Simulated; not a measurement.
# Ti2Ta4, HSE06: a self-consistent calculation at fixed positions

Program: an electronic-structure code (development build), plane waves with its own PAW datasets. The cell is a known structure type with other elements put in, at an estimated volume. It was generated, and needn't be a real material.

## Input

Lengths are in Å, energies in eV and positions fractional. Keys for the starting density, mixing and convergence are left out.

```yaml
crystal:
  lattice:
    - [0.0, 0.0, 5.172256]
    - [3.183087, -3.183087, 2.586128]
    - [3.183087, 3.183087, -2.586128]
  atoms:
    - { symbol: Ti, position: [0.25, 0.0, 0.0], spin: 1.0 }
    - { symbol: Ti, position: [0.75, 0.0, 0.0], spin: 1.0 }
    - { symbol: Ta, position: [0.6602, 0.5, 0.8204] }
    - { symbol: Ta, position: [0.1602, 0.1796, 0.5] }
    - { symbol: Ta, position: [0.3398, 0.5, 0.1796] }
    - { symbol: Ta, position: [0.8398, 0.8204, 0.5] }
kpoints:
  mp_grid: { grid: [3, 2, 2], shift: [0, 0, 0] }
magnetization:
  spin_polarized: true
scf:
  occupations: { method: fermi_dirac }
hamiltonian:
  pseudopotentials: { kind: paw }
  xc: hse06
basis:
  ecutwfc: 420
```

## Result

The hybrid ran on the mesh above. Its free energy and density were then corrected to a 5×4×4 mesh, by adding the change that a PBE run showed between the two meshes.

- Free energy: -44726.1721 eV per cell, -7454.3620 eV per atom (its zero depends on the PAW datasets)
- Valence electrons: 76
- k-points at the start of the run: 6
- Spin: collinear, with every site's spin moment under 0.01 μB

Electrons near each atom are the smooth valence density's integral over a sphere (radii in Å: Ti 1.40, Ta 1.40). The spheres may overlap, only waves up to 11 Å⁻¹ are summed, and the values aren't ionic charges.

| Atom | Electrons |
|---|---|
| Ti 1 | 11.56 |
| Ti 2 | 11.56 |
| Ta 3 | 11.19 |
| Ta 4 | 11.19 |
| Ta 5 | 11.19 |
| Ta 6 | 11.19 |

Long-wave Fourier components of the smooth valence density, as its integral over the cell times exp(-iG·r), in electrons:

| h k l | d, Å | Re | Im |
|---|---|---|---|
| 0 1 0 | 4.502 | 8.11 | 0.00 |
| 0 0 1 | 4.502 | 8.11 | 0.00 |
| 0 1 1 | 3.183 | 3.29 | 0.00 |
| 0 1 -1 | 3.183 | 3.29 | 0.00 |
| 2 1 -1 | 2.586 | 8.50 | 0.00 |
| 1 2 0 | 2.494 | -15.3 | 0.00 |
| 1 2 -1 | 2.494 | 15.3 | 0.00 |
| 1 -1 0 | 2.494 | 15.3 | 0.00 |
| 1 -1 -1 | 2.494 | -15.3 | 0.00 |
| 1 0 1 | 2.494 | -15.3 | 0.00 |
| 1 0 -2 | 2.494 | 15.3 | 0.00 |
| 1 1 1 | 2.494 | 15.3 | 0.00 |
| 1 1 -2 | 2.494 | -15.3 | 0.00 |
| 0 2 0 | 2.251 | 14.1 | 0.00 |

This state isn't known to be the ground state.
